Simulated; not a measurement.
# BiTlF6, PBE: a self-consistent calculation at fixed positions

Program: an electronic-structure code (development build), plane waves with its own PAW datasets. The cell is a known structure type with other elements put in, at an estimated volume. It was generated, and needn't be a real material.

## Input

Lengths are in Å, energies in eV and positions fractional. Keys for the starting density, mixing and convergence are left out.

```yaml
crystal:
  lattice:
    - [3.752639, 2.166585, 2.559181]
    - [-3.752639, 2.166585, 2.559181]
    - [0.0, -4.333179, 2.559181]
  atoms:
    - { symbol: Bi, position: [0.0, 0.0, 0.0] }
    - { symbol: Tl, position: [0.5, 0.5, 0.5] }
    - { symbol: F, position: [0.716, 0.789, 0.103] }
    - { symbol: F, position: [0.103, 0.716, 0.789] }
    - { symbol: F, position: [0.789, 0.103, 0.716] }
    - { symbol: F, position: [0.284, 0.211, 0.897] }
    - { symbol: F, position: [0.897, 0.284, 0.211] }
    - { symbol: F, position: [0.211, 0.897, 0.284] }
kpoints:
  mp_grid: { grid: [4, 4, 4], shift: [0.0, 0.0, 0.0] }
magnetization:
  spin_polarized: false
scf:
  occupations: { method: fermi_dirac }
  lower_state_search: "off"
hamiltonian:
  pseudopotentials: { kind: paw }
  xc: pbe
basis:
  ecutwfc: 420
```

## Result

- Free energy: -28686.4177 eV per cell, -3585.8022 eV per atom (its zero depends on the PAW datasets)
- Energy extrapolated to zero smearing: -28686.4177 eV per cell
- Valence electrons: 70
- k-points at the start of the run: 14
- Spin: not polarised

Electrons near each atom are the smooth valence density's integral over a sphere (radii in Å: Bi 1.40, Tl 1.40, F 0.96). The spheres may overlap, only waves up to 11 Å⁻¹ are summed, and the values aren't ionic charges.

| Atom | Electrons |
|---|---|
| Bi 1 | 14.89 |
| Tl 2 | 11.08 |
| F 3 | 6.82 |
| F 4 | 6.82 |
| F 5 | 6.82 |
| F 6 | 6.82 |
| F 7 | 6.82 |
| F 8 | 6.82 |

Long-wave Fourier components of the smooth valence density, as its integral over the cell times exp(-iG·r), in electrons:

| h k l | d, Å | Re | Im |
|---|---|---|---|
| 0 0 1 | 4.961 | 11.9 | 0.00 |
| 0 1 0 | 4.961 | 11.9 | 0.00 |
| 1 0 0 | 4.961 | 11.9 | 0.00 |
| 1 -1 0 | 3.753 | 14.7 | 0.00 |
| 0 1 -1 | 3.753 | 14.7 | 0.00 |
| 1 0 -1 | 3.753 | 14.7 | 0.00 |
| 0 1 1 | 3.305 | 18.4 | 0.00 |
| 1 0 1 | 3.305 | 18.4 | 0.00 |
| 1 1 0 | 3.305 | 18.4 | 0.00 |
| 1 1 -1 | 2.993 | 7.52 | 0.00 |
| 1 -1 1 | 2.993 | 7.52 | 0.00 |
| 1 -1 -1 | 2.993 | 7.52 | 0.00 |
| 1 1 1 | 2.559 | -22.5 | 0.00 |
| 0 0 2 | 2.480 | -2.95 | 0.00 |

This state isn't known to be the ground state.
